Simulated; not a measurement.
# Hg8C4Cl4, PBE: a self-consistent calculation at fixed positions

Program: an electronic-structure code (development build), plane waves with its own PAW datasets. The cell is a known structure type with other elements put in, at an estimated volume. It was generated, and needn't be a real material.

## Input

Lengths are in Å, energies in eV and positions fractional. Keys for the starting density, mixing and convergence are left out.

```yaml
crystal:
  lattice:
    - [0.0, 5.986604, 0.0]
    - [2.13367, -2.993302, 5.664177]
    - [7.741949, 0.0, -5.664177]
  atoms:
    - { symbol: Hg, position: [0.5, 0.5, 0.5] }
    - { symbol: Hg, position: [0.0, 0.5, 0.0] }
    - { symbol: Hg, position: [0.591, 0.0, 0.75] }
    - { symbol: Hg, position: [0.409, 0.0, 0.25] }
    - { symbol: Hg, position: [0.2436, 0.098, 0.8964] }
    - { symbol: Hg, position: [0.1456, 0.902, 0.6036] }
    - { symbol: Hg, position: [0.7564, 0.902, 0.1036] }
    - { symbol: Hg, position: [0.8544, 0.098, 0.3964] }
    - { symbol: C, position: [0.258, 0.158, 0.436] }
    - { symbol: C, position: [0.1, 0.842, 0.064] }
    - { symbol: C, position: [0.742, 0.842, 0.564] }
    - { symbol: C, position: [0.9, 0.158, 0.936] }
    - { symbol: Cl, position: [0.4896, 0.3892, 0.1452] }
    - { symbol: Cl, position: [0.1004, 0.6108, 0.3548] }
    - { symbol: Cl, position: [0.5104, 0.6108, 0.8548] }
    - { symbol: Cl, position: [0.8996, 0.3892, 0.6452] }
kpoints:
  mp_grid: { grid: [4, 3, 2], shift: [0.5, 0.5, 0.5] }
magnetization:
  spin_polarized: false
scf:
  occupations: { method: fermi_dirac, width: 0.0134 }
  lower_state_search: "off"
hamiltonian:
  pseudopotentials: { kind: paw }
  xc: pbe
basis:
  ecutwfc: 420
```

## Result

- Free energy: -115813.9327 eV per cell, -7238.3708 eV per atom (its zero depends on the PAW datasets)
- Energy extrapolated to zero smearing: -115813.9255 eV per cell
- Valence electrons: 204
- k-points at the start of the run: 12
- Spin: not polarised

Electrons near each atom are the smooth valence density's integral over a sphere (radii in Å: Hg 1.40, C 1.06, Cl 1.28). The spheres may overlap, only waves up to 11 Å⁻¹ are summed, and the values aren't ionic charges.

| Atom | Electrons |
|---|---|
| Hg 1 | 18.82 |
| Hg 2 | 18.82 |
| Hg 3 | 18.67 |
| Hg 4 | 18.67 |
| Hg 5 | 18.59 |
| Hg 6 | 18.59 |
| Hg 7 | 18.59 |
| Hg 8 | 18.59 |
| C 9 | 3.49 |
| C 10 | 3.49 |
| C 11 | 3.49 |
| C 12 | 3.49 |
| Cl 13 | 6.17 |
| Cl 14 | 6.17 |
| Cl 15 | 6.17 |
| Cl 16 | 6.17 |

Long-wave Fourier components of the smooth valence density, as its integral over the cell times exp(-iG·r), in electrons:

| h k l | d, Å | Re | Im |
|---|---|---|---|
| 0 1 0 | 5.831 | 46.0 | 0.00 |
| 1 0 0 | 5.326 | -3.55 | 0.00 |
| 1 -1 0 | 5.326 | -3.55 | 0.00 |
| 1 0 -1 | 4.880 | 2.79 | 0.00 |
| 1 -1 1 | 4.880 | -2.78 | 0.00 |
| 0 0 2 | 4.621 | 20.3 | 0.00 |
| 1 0 1 | 4.388 | 18.8 | 0.00 |
| 1 -1 -1 | 4.388 | -18.8 | 0.00 |
| 0 1 -2 | 4.213 | -69.1 | 0.00 |
| 1 0 -2 | 3.723 | 20.6 | 0.00 |
| 1 -1 2 | 3.723 | 20.6 | 0.00 |
| 1 1 -1 | 3.317 | -60.1 | 0.00 |
| 1 -2 1 | 3.317 | 60.1 | 0.00 |
| 1 0 2 | 3.296 | 40.9 | 0.00 |

This state isn't known to be the ground state.
